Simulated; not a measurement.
# Ba4Au4Sb4, PBE: a self-consistent calculation at fixed positions

Program: an electronic-structure code (development build), plane waves with its own PAW datasets. The cell is a slab in vacuum. It was generated, and needn't be a real material.

## Input

Lengths are in Å, energies in eV and positions fractional. Keys for the starting density, mixing and convergence are left out.

```yaml
crystal:
  lattice:
    - [9.107431, 0.0, 0.0]
    - [-0.131948, 4.655544, 0.0]
    - [0.0, 0.0, 20.33706]
  atoms:
    - { symbol: Ba, position: [0.991133, 0.374435, 0.169274] }
    - { symbol: Ba, position: [0.018933, 0.887616, 0.357651] }
    - { symbol: Ba, position: [0.513504, 0.404062, 0.194974] }
    - { symbol: Ba, position: [0.535923, 0.895453, 0.385153] }
    - { symbol: Au, position: [0.288659, 0.468558, 0.029915] }
    - { symbol: Au, position: [0.27768, 0.985786, 0.233458] }
    - { symbol: Au, position: [0.745892, 0.863547, 0.115356] }
    - { symbol: Au, position: [0.771522, 0.420466, 0.303522] }
    - { symbol: Sb, position: [0.724144, 0.337511, 0.045849] }
    - { symbol: Sb, position: [0.736817, 0.940617, 0.228758] }
    - { symbol: Sb, position: [0.233034, 0.915818, 0.104468] }
    - { symbol: Sb, position: [0.284415, 0.361586, 0.306307] }
kpoints:
  mp_grid: { grid: [2, 4, 1], shift: [0.0, 0.5, 0.0] }
magnetization:
  spin_polarized: false
scf:
  occupations: { method: fermi_dirac }
  lower_state_search: "off"
hamiltonian:
  pseudopotentials: { kind: paw }
  xc: pbe
basis:
  ecutwfc: 420
```

## Result

- Free energy: -102335.7784 eV per cell, -8527.9815 eV per atom (its zero depends on the PAW datasets)
- Energy extrapolated to zero smearing: -102335.6547 eV per cell
- Valence electrons: 176
- k-points at the start of the run: 4
- Spin: not polarised

Electrons near each atom are the smooth valence density's integral over a sphere (radii in Å: Ba 1.40, Au 1.40, Sb 1.40). The spheres may overlap, only waves up to 11 Å⁻¹ are summed, and the values aren't ionic charges.

| Atom | Electrons |
|---|---|
| Ba 1 | 7.40 |
| Ba 2 | 7.35 |
| Ba 3 | 7.50 |
| Ba 4 | 7.32 |
| Au 5 | 17.69 |
| Au 6 | 18.13 |
| Au 7 | 18.08 |
| Au 8 | 17.86 |
| Sb 9 | 13.04 |
| Sb 10 | 13.49 |
| Sb 11 | 13.13 |
| Sb 12 | 13.45 |

Long-wave Fourier components of the smooth valence density, as its integral over the cell times exp(-iG·r), in electrons:

| h k l | d, Å | Re | Im |
|---|---|---|---|
| 0 0 1 | 20.337 | 45.9 | -126 |
| 0 0 2 | 10.168 | -34.4 | -28.7 |
| 1 0 0 | 9.104 | -10.2 | 3.02 |
| 1 0 1 | 8.309 | 2.18 | 2.20 |
| 1 0 -1 | 8.309 | -9.43 | -7.92 |
| 1 0 2 | 6.783 | 1.40 | -5.14 |
| 1 0 -2 | 6.783 | -4.70 | -6.41 |
| 0 0 3 | 6.779 | 21.2 | -6.85 |
| 1 0 3 | 5.437 | 1.82 | -9.16 |
| 1 0 -3 | 5.437 | -7.28 | -5.78 |
| 0 0 4 | 5.084 | 6.91 | -35.9 |
| 0 1 0 | 4.655 | 3.95 | -6.58 |
| 2 0 0 | 4.552 | -79.5 | 8.21 |
| 0 1 1 | 4.538 | -8.21 | -13.4 |

This state isn't known to be the ground state.
